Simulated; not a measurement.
# P4K8Be2, PBEsol: a self-consistent calculation at fixed positions

Program: an electronic-structure code (development build), plane waves with its own PAW datasets. The cell is a slab in vacuum. It was generated, and needn't be a real material.

## Input

Lengths are in Å, energies in eV and positions fractional. Keys for the starting density, mixing and convergence are left out.

```yaml
crystal:
  lattice:
    - [8.865746, 0.0, 0.0]
    - [-1.835622, -5.355412, 0.0]
    - [0.0, 0.0, 20.837297]
  atoms:
    - { symbol: P, position: [0.180079, 0.321445, 0.13375] }
    - { symbol: P, position: [0.049042, 0.799726, 0.358171] }
    - { symbol: P, position: [0.703848, 0.120317, 0.096365] }
    - { symbol: P, position: [0.603023, 0.586149, 0.323527] }
    - { symbol: K, position: [0.028314, 0.77905, 0.195153] }
    - { symbol: K, position: [0.910239, 0.232113, 0.426147] }
    - { symbol: K, position: [0.858797, 0.685601, 0.028404] }
    - { symbol: K, position: [0.729552, 0.114868, 0.254787] }
    - { symbol: K, position: [0.563496, 0.52577, 0.16351] }
    - { symbol: K, position: [0.426514, 0.98314, 0.39173] }
    - { symbol: K, position: [0.333693, 0.928489, 0.065551] }
    - { symbol: K, position: [0.229166, 0.382899, 0.292127] }
    - { symbol: Be, position: [0.933368, 0.243418, 0.114452] }
    - { symbol: Be, position: [0.830012, 0.689477, 0.344074] }
kpoints:
  mp_grid: { grid: [2, 4, 1], shift: [0.5, 0.5, 0.0] }
magnetization:
  spin_polarized: false
scf:
  occupations: { method: fermi_dirac }
  lower_state_search: "off"
hamiltonian:
  pseudopotentials: { kind: paw }
  xc: pbesol
basis:
  ecutwfc: 420
```

## Result

- Free energy: -15272.2590 eV per cell, -1090.8756 eV per atom (its zero depends on the PAW datasets)
- Energy extrapolated to zero smearing: -15272.2539 eV per cell
- Valence electrons: 96
- k-points at the start of the run: 4
- Spin: not polarised

Electrons near each atom are the smooth valence density's integral over a sphere (radii in Å: P 1.39, K 1.40, Be 1.31). The spheres may overlap, only waves up to 11 Å⁻¹ are summed, and the values aren't ionic charges.

| Atom | Electrons |
|---|---|
| P 1 | 4.33 |
| P 2 | 4.49 |
| P 3 | 4.43 |
| P 4 | 4.43 |
| K 5 | 7.84 |
| K 6 | 7.81 |
| K 7 | 7.81 |
| K 8 | 7.85 |
| K 9 | 7.85 |
| K 10 | 7.82 |
| K 11 | 7.83 |
| K 12 | 7.84 |
| Be 13 | 2.03 |
| Be 14 | 2.40 |

Long-wave Fourier components of the smooth valence density, as its integral over the cell times exp(-iG·r), in electrons:

| h k l | d, Å | Re | Im |
|---|---|---|---|
| 0 0 1 | 20.837 | 9.46 | -65.8 |
| 0 0 2 | 10.419 | -8.97 | -3.05 |
| 1 0 0 | 8.387 | 4.93 | 5.53 |
| 1 0 1 | 7.780 | 1.22 | 0.46 |
| 1 0 -1 | 7.780 | -2.93 | 3.34 |
| 0 0 3 | 6.946 | 7.71 | -19.3 |
| 1 0 2 | 6.533 | 3.37 | 2.98 |
| 1 0 -2 | 6.533 | 1.51 | 0.20 |
| 1 -1 0 | 5.372 | -3.17 | -3.68 |
| 0 1 0 | 5.355 | 4.25 | 1.39 |
| 1 0 3 | 5.349 | -3.17 | -0.09 |
| 1 0 -3 | 5.349 | 0.99 | -2.47 |
| 0 0 4 | 5.209 | -9.51 | -4.71 |
| 1 -1 1 | 5.202 | 5.27 | -11.4 |

This state isn't known to be the ground state.
